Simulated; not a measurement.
# Al3Y3Ge2Ni, r2SCAN +U: a self-consistent calculation at fixed positions

Program: an electronic-structure code (development build), plane waves with its own PAW datasets. The cell is disordered. It was generated, and needn't be a real material.

## Input

Lengths are in Å, energies in eV and positions fractional. Keys for the starting density, mixing and convergence are left out.

```yaml
crystal:
  lattice:
    - [5.813855, -0.091771, 0.40969]
    - [-0.055103, 5.710829, -0.411488]
    - [-0.472823, 0.394257, 5.604167]
  atoms:
    - { symbol: Al, position: [0.946388, 0.50638, 0.845537] }
    - { symbol: Al, position: [0.085044, 0.104165, 0.644078] }
    - { symbol: Al, position: [0.579093, 0.344687, 0.143974] }
    - { symbol: "Y", position: [0.013185, 0.114679, 0.141632] }
    - { symbol: "Y", position: [0.490643, 0.911324, 0.353876] }
    - { symbol: "Y", position: [0.396954, 0.683157, 0.848817] }
    - { symbol: Ge, position: [0.870255, 0.648974, 0.228988] }
    - { symbol: Ge, position: [0.778946, 0.345824, 0.505324] }
    - { symbol: Ni, position: [0.479848, 0.198582, 0.759749] }
kpoints:
  mp_grid: { grid: [3, 3, 3], shift: [0.5, 0.5, 0.0] }
magnetization:
  spin_polarized: false
scf:
  occupations: { method: fermi_dirac }
  lower_state_search: "off"
hamiltonian:
  pseudopotentials: { kind: paw }
  xc: r2scan
  hubbard:
    projectors: all-electron-ortho-atomic
    sites: [{ species: Ni, l: d, u_eff: 3.96 }]
basis:
  ecutwfc: 500
```

## Result

- Free energy: -27648.2520 eV per cell, -3072.0280 eV per atom (its zero depends on the PAW datasets)
- Energy extrapolated to zero smearing: -27648.1629 eV per cell
- Valence electrons: 88
- k-points at the start of the run: 14
- Spin: not polarised

Electrons near each atom are the smooth valence density's integral over a sphere (radii in Å: Al 1.40, Y 1.40, Ge 1.40, Ni 1.38). The spheres may overlap, only waves up to 11 Å⁻¹ are summed, and the values aren't ionic charges.

| Atom | Electrons |
|---|---|
| Al 1 | 2.39 |
| Al 2 | 2.23 |
| Al 3 | 2.50 |
| Y 4 | 9.05 |
| Y 5 | 9.02 |
| Y 6 | 8.94 |
| Ge 7 | 13.28 |
| Ge 8 | 13.52 |
| Ni 9 | 17.76 |

Eigenvalues of the Hubbard occupation matrices (for one spin):

- Ni 9 3d: 0.85 0.90 0.92 0.93 0.94

Long-wave Fourier components of the smooth valence density, as its integral over the cell times exp(-iG·r), in electrons:

| h k l | d, Å | Re | Im |
|---|---|---|---|
| 1 0 0 | 5.826 | -10.7 | 13.4 |
| 0 1 0 | 5.723 | -0.27 | -12.1 |
| 0 0 1 | 5.637 | -3.38 | -0.29 |
| 1 -1 0 | 4.146 | -13.2 | -18.1 |
| 1 0 -1 | 4.082 | -10.4 | 12.9 |
| 1 1 0 | 4.022 | -4.32 | -5.85 |
| 1 0 1 | 4.021 | 15.6 | -36.1 |
| 0 1 -1 | 4.019 | -15.8 | 7.46 |
| 0 1 1 | 4.013 | 19.8 | 8.51 |
| 1 -1 -1 | 3.356 | 9.87 | 11.0 |
| 1 -1 1 | 3.325 | 18.1 | -0.45 |
| 1 1 -1 | 3.292 | 13.3 | -1.40 |
| 1 1 1 | 3.257 | -14.7 | 14.2 |
| 2 0 0 | 2.913 | 15.8 | 20.4 |

This state isn't known to be the ground state.
